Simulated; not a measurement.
# CYb3In, a composed functional: a self-consistent calculation at fixed positions

Program: an electronic-structure code (development build), plane waves with its own PAW datasets. The cell is a known structure type with other elements put in, at an estimated volume. It was generated, and needn't be a real material.

## Input

Lengths are in Å, energies in eV and positions fractional. Keys for the starting density, mixing and convergence are left out.

```yaml
crystal:
  lattice:
    - [4.7701, 0.0, 0.0]
    - [0.0, 4.7701, 0.0]
    - [0.0, 0.0, 4.7701]
  atoms:
    - { symbol: C, position: [0.5, 0.5, 0.5] }
    - { symbol: Yb, position: [0.5, 0.5, 0.0], spin: 1.0 }
    - { symbol: Yb, position: [0.0, 0.5, 0.5], spin: 1.0 }
    - { symbol: Yb, position: [0.5, 0.0, 0.5], spin: 1.0 }
    - { symbol: In, position: [0.0, 0.0, 0.0] }
kpoints:
  mp_grid: { grid: [4, 4, 4], shift: [0, 0, 0] }
magnetization:
  spin_polarized: true
scf:
  occupations: { method: fermi_dirac }
hamiltonian:
  pseudopotentials: { kind: paw }
  xc:
    exchange: pbe
    correlation: pbe
    exx: [{ coeff: 0.258, omega: 1.136 }, { coeff: 0.14 }]
basis:
  ecutwfc: 420
```

## Result

- Free energy: -47230.6045 eV per cell, -9446.1209 eV per atom (its zero depends on the PAW datasets)
- Energy extrapolated to zero smearing: -47230.5932 eV per cell
- Valence electrons: 89
- k-points at the start of the run: 10
- Spin: collinear
- Total spin moment of the cell: about 3.0 μB

Electrons near each atom are the smooth valence density's integral over a sphere (radii in Å: C 1.06, Yb 1.40, In 1.40). The spheres may overlap, only waves up to 11 Å⁻¹ are summed, and the values aren't ionic charges. The spin moments are the program's own, from other spheres that don't overlap.

| Atom | Electrons | Spin moment, μB |
|---|---|---|
| C 1 | 3.84 | 0.00 |
| Yb 2 | 21.96 | 0.97 |
| Yb 3 | 21.96 | 0.97 |
| Yb 4 | 21.96 | 0.97 |
| In 5 | 11.57 | -0.01 |

Long-wave Fourier components of the smooth valence density, as its integral over the cell times exp(-iG·r), in electrons:

| h k l | d, Å | Re | Im |
|---|---|---|---|
| 0 0 1 | 4.770 | -13.1 | 0.00 |
| 0 1 0 | 4.770 | -13.1 | 0.00 |
| 1 0 0 | 4.770 | -13.1 | 0.00 |
| 0 1 1 | 3.373 | -6.10 | 0.00 |
| 0 1 -1 | 3.373 | -6.11 | 0.00 |
| 1 0 1 | 3.373 | -6.10 | 0.00 |
| 1 0 -1 | 3.373 | -6.10 | 0.00 |
| 1 1 0 | 3.373 | -6.10 | 0.00 |
| 1 -1 0 | 3.373 | -6.10 | 0.00 |
| 1 1 1 | 2.754 | 50.8 | 0.00 |
| 1 1 -1 | 2.754 | 50.8 | 0.00 |
| 1 -1 1 | 2.754 | 50.8 | 0.00 |
| 1 -1 -1 | 2.754 | 50.8 | 0.00 |
| 0 0 2 | 2.385 | 49.2 | 0.00 |

This state isn't known to be the ground state.
